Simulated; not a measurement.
# Pd5ZnSe, PBEsol +U: a self-consistent calculation at fixed positions

Program: an electronic-structure code (development build), plane waves with its own PAW datasets. The cell is strained, with displaced atoms. It was generated, and needn't be a real material.

## Input

Lengths are in Å, energies in eV and positions fractional. Keys for the starting density, mixing and convergence are left out.

```yaml
crystal:
  lattice:
    - [3.844147, 0.003985, -0.016043]
    - [0.003985, 3.862042, 0.017679]
    - [-0.028177, 0.03105, 6.763974]
  atoms:
    - { symbol: Pd, position: [0.502162, 0.009277, 0.730121], spin: 1, spin_axis: [-0.24327, -0.03819, -0.96921] }
    - { symbol: Pd, position: [0.003121, 0.503552, 0.72451], spin: 1, spin_axis: [-0.06813, -0.92566, 0.37216] }
    - { symbol: Pd, position: [0.490169, 0.004354, 0.286499], spin: 1, spin_axis: [-0.05385, -0.85934, 0.50856] }
    - { symbol: Pd, position: [0.97605, 0.512415, 0.266799], spin: 1, spin_axis: [-0.08933, 0.75475, -0.6499] }
    - { symbol: Pd, position: [0.031942, 0.98244, 0.00145], spin: 1, spin_axis: [-0.07507, 0.79072, 0.60756] }
    - { symbol: Zn, position: [0.484568, 0.497361, 0.00501] }
    - { symbol: Se, position: [0.996617, 0.002865, 0.487944] }
kpoints:
  mp_grid: { grid: [5, 5, 3], shift: [0.5, 0.0, 0.0] }
magnetization:
  noncollinear: true
  spin_orbit: false
scf:
  occupations: { method: fermi_dirac, width: 0.0158 }
hamiltonian:
  pseudopotentials: { kind: paw }
  xc: pbesol
  hubbard:
    projectors: all-electron-ortho-atomic
    sites: [{ species: Pd, l: d, u: 3.56, j: 0.64 }]
basis:
  ecutwfc: 420
```

## Result

- Free energy: -43236.8041 eV per cell, -6176.6863 eV per atom (its zero depends on the PAW datasets)
- Energy extrapolated to zero smearing: -43236.8035 eV per cell
- Valence electrons: 118
- k-points at the start of the run: 75
- Spin: spinor wavefunctions, with every site's spin moment under 0.01 μB

Electrons near each atom are the smooth valence density's integral over a sphere (radii in Å: Pd 1.40, Zn 1.40, Se 1.40). The spheres may overlap, only waves up to 11 Å⁻¹ are summed, and the values aren't ionic charges.

| Atom | Electrons |
|---|---|
| Pd 1 | 17.58 |
| Pd 2 | 17.56 |
| Pd 3 | 17.69 |
| Pd 4 | 17.68 |
| Pd 5 | 17.58 |
| Zn 6 | 11.54 |
| Se 7 | 15.67 |

Eigenvalues of the Hubbard occupation matrices (spin and orbital together):

- Pd 1 4d: 0.90 0.90 0.95 0.95 0.96 0.96 0.98 0.98 0.98 0.98
- Pd 2 4d: 0.90 0.90 0.95 0.95 0.96 0.96 0.98 0.98 0.98 0.98
- Pd 3 4d: 0.88 0.88 0.95 0.95 0.96 0.96 0.97 0.97 0.99 0.99
- Pd 4 4d: 0.90 0.90 0.94 0.94 0.96 0.96 0.98 0.98 0.98 0.98
- Pd 5 4d: 0.95 0.95 0.95 0.95 0.96 0.96 0.97 0.97 0.99 0.99

Long-wave Fourier components of the smooth valence density, as its integral over the cell times exp(-iG·r), in electrons:

| h k l | d, Å | Re | Im |
|---|---|---|---|
| 0 0 1 | 6.764 | 2.81 | -1.39 |
| 0 1 0 | 3.862 | 16.4 | 1.34 |
| 1 0 0 | 3.844 | 16.1 | -2.28 |
| 0 0 2 | 3.382 | -15.1 | 2.10 |
| 0 1 1 | 3.367 | -7.79 | 1.06 |
| 1 0 -1 | 3.354 | -7.97 | -2.73 |
| 0 1 -1 | 3.341 | -9.95 | 1.90 |
| 1 0 1 | 3.330 | -5.62 | -4.54 |
| 1 1 0 | 2.727 | -14.2 | 0.04 |
| 1 -1 0 | 2.722 | -14.3 | -6.15 |
| 0 1 2 | 2.556 | 12.5 | 5.45 |
| 1 0 -2 | 2.550 | 11.5 | -2.12 |
| 1 -1 -1 | 2.536 | 16.3 | -0.87 |
| 0 1 -2 | 2.533 | 12.5 | -4.12 |

This state isn't known to be the ground state.
